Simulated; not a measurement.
# CuO6TeNb2, revPBE: a self-consistent calculation at fixed positions

Program: an electronic-structure code (development build), plane waves with its own PAW datasets. The cell is a known structure type with other elements put in, then strained and with its atoms displaced. It was generated, and needn't be a real material.

## Input

Lengths are in Å, energies in eV and positions fractional. Keys for the starting density, mixing and convergence are left out.

```yaml
crystal:
  lattice:
    - [-0.037894, 5.04851, 0.02885]
    - [4.90783, -0.037894, -0.142402]
    - [2.545045, 2.483007, -4.187688]
  atoms:
    - { symbol: Cu, position: [0.995591, 0.036875, 0.007338] }
    - { symbol: O, position: [0.223653, 0.272185, 0.005037] }
    - { symbol: O, position: [0.232192, 0.77678, 0.02645] }
    - { symbol: O, position: [0.739911, 0.733353, 0.004868] }
    - { symbol: O, position: [0.714936, 0.203108, 0.045589] }
    - { symbol: Te, position: [0.499307, 0.498097, 0.004197] }
    - { symbol: O, position: [0.286844, 0.318213, 0.429266] }
    - { symbol: O, position: [0.726141, 0.715276, 0.557481] }
    - { symbol: Nb, position: [0.760204, 0.267772, 0.484686] }
    - { symbol: Nb, position: [0.299269, 0.758306, 0.465427] }
kpoints:
  mp_grid: { grid: [4, 5, 4], shift: [0.0, 0.5, 0.5] }
magnetization:
  spin_polarized: false
scf:
  occupations: { method: methfessel_paxton, width: 0.034 }
  lower_state_search: "off"
hamiltonian:
  pseudopotentials: { kind: paw }
  xc: revpbe
basis:
  ecutwfc: 420
```

## Result

- Free energy: -26123.7899 eV per cell, -2612.3790 eV per atom (its zero depends on the PAW datasets)
- Energy extrapolated to zero smearing: -26123.7898 eV per cell
- Valence electrons: 97
- k-points at the start of the run: 40
- Spin: not polarised

Electrons near each atom are the smooth valence density's integral over a sphere (radii in Å: Cu 1.40, O 0.95, Te 1.40, Nb 1.40). The spheres may overlap, only waves up to 11 Å⁻¹ are summed, and the values aren't ionic charges.

| Atom | Electrons |
|---|---|
| Cu 1 | 21.43 |
| O 2 | 6.09 |
| O 3 | 5.84 |
| O 4 | 6.02 |
| O 5 | 6.05 |
| Te 6 | 17.25 |
| O 7 | 5.89 |
| O 8 | 5.82 |
| Nb 9 | 11.05 |
| Nb 10 | 11.13 |

Long-wave Fourier components of the smooth valence density, as its integral over the cell times exp(-iG·r), in electrons:

| h k l | d, Å | Re | Im |
|---|---|---|---|
| 1 0 0 | 4.326 | 0.43 | 0.83 |
| 0 1 1 | 4.321 | 5.40 | -4.31 |
| 1 0 1 | 4.286 | 4.25 | -0.06 |
| 0 0 1 | 4.126 | 21.0 | -6.87 |
| 0 1 0 | 4.115 | 1.68 | -3.29 |
| 1 -1 0 | 3.543 | 19.4 | 6.44 |
| 1 1 1 | 3.491 | 19.0 | -3.74 |
| 1 -1 -1 | 2.753 | 25.6 | -0.38 |
| 1 1 2 | 2.708 | 25.3 | -5.38 |
| 1 -1 1 | 2.627 | 26.2 | 4.28 |
| 1 1 0 | 2.623 | 25.1 | -3.72 |
| 2 0 1 | 2.524 | 24.0 | -5.07 |
| 0 1 2 | 2.458 | 6.54 | -4.51 |
| 0 2 1 | 2.451 | 22.3 | -6.58 |

This state isn't known to be the ground state.
